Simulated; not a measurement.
# Sn2Y2Cu2, a composed functional: a self-consistent calculation at fixed positions

Program: an electronic-structure code (development build), plane waves with its own PAW datasets. The cell is a known structure type with other elements put in, then strained and with its atoms displaced. It was generated, and needn't be a real material.

## Input

Lengths are in Å, energies in eV and positions fractional. Keys for the starting density, mixing and convergence are left out.

```yaml
crystal:
  lattice:
    - [2.269589, 3.952191, 0.020336]
    - [-2.341286, 3.993585, 0.07249]
    - [-0.082949, 0.085238, 7.431812]
  atoms:
    - { symbol: Sn, position: [0.65404, 0.712964, 0.482053] }
    - { symbol: Sn, position: [0.337957, 0.326061, 0.998522] }
    - { symbol: "Y", position: [0.99165, 0.054665, 0.27299] }
    - { symbol: "Y", position: [0.991603, 0.003924, 0.751589] }
    - { symbol: Cu, position: [0.682786, 0.652865, 0.084667], spin: -1.0 }
    - { symbol: Cu, position: [0.32083, 0.3715, 0.579379], spin: 1.0 }
kpoints:
  mp_grid: { grid: [3, 3, 1], shift: [0, 0, 0] }
magnetization:
  spin_polarized: true
scf:
  occupations: { method: fermi_dirac, width: 0.1108 }
hamiltonian:
  pseudopotentials: { kind: paw }
  xc: { exchange: pbe, correlation: pbe, exx: { coeff: 0.096 } }
basis:
  ecutwfc: 420
```

## Result

The hybrid ran on the mesh above. Its free energy and density were then corrected to a 5×5×3 mesh, by adding the change that a PBE run showed between the two meshes.

- Free energy: -33003.2514 eV per cell, -5500.5419 eV per atom (its zero depends on the PAW datasets)
- Valence electrons: 88
- k-points at the start of the run: 5
- Spin: collinear
- Total spin moment of the cell: about 0.6 μB

Electrons near each atom are the smooth valence density's integral over a sphere (radii in Å: Sn 1.40, Y 1.40, Cu 1.40). The spheres may overlap, only waves up to 11 Å⁻¹ are summed, and the values aren't ionic charges. The spin moments are the program's own, from other spheres that don't overlap.

| Atom | Electrons | Spin moment, μB |
|---|---|---|
| Sn 1 | 12.41 | 0.00 |
| Sn 2 | 12.38 | 0.00 |
| Y 3 | 8.85 | 0.09 |
| Y 4 | 8.79 | 0.11 |
| Cu 5 | 18.48 | 0.03 |
| Cu 6 | 18.47 | 0.04 |

Long-wave Fourier components of the smooth valence density, as the integral over the cell of the density times exp(-iG·r), in electrons:

| h k l | d, Å | Re | Im |
|---|---|---|---|
| 0 0 1 | 7.429 | -1.47 | -1.74 |
| 0 1 0 | 4.018 | -14.2 | -0.06 |
| 1 1 0 | 3.972 | -12.6 | 0.62 |
| 1 0 0 | 3.957 | -10.9 | 0.60 |
| 0 0 2 | 3.715 | 22.7 | -22.9 |
| 0 1 1 | 3.580 | 9.92 | 3.84 |
| 1 1 1 | 3.536 | -18.0 | -6.88 |
| 1 0 -1 | 3.503 | -14.9 | 8.46 |
| 0 1 -1 | 3.489 | -12.2 | 3.99 |
| 1 0 1 | 3.481 | 14.7 | 9.70 |
| 1 1 -1 | 3.470 | 15.1 | -11.6 |
| 0 1 2 | 2.770 | -22.8 | 18.3 |
| 1 1 2 | 2.744 | -21.9 | 14.0 |
| 1 0 -2 | 2.719 | -22.2 | -11.8 |

This state isn't known to be the ground state. The atoms' spin moments are those before the correction to the finer mesh.
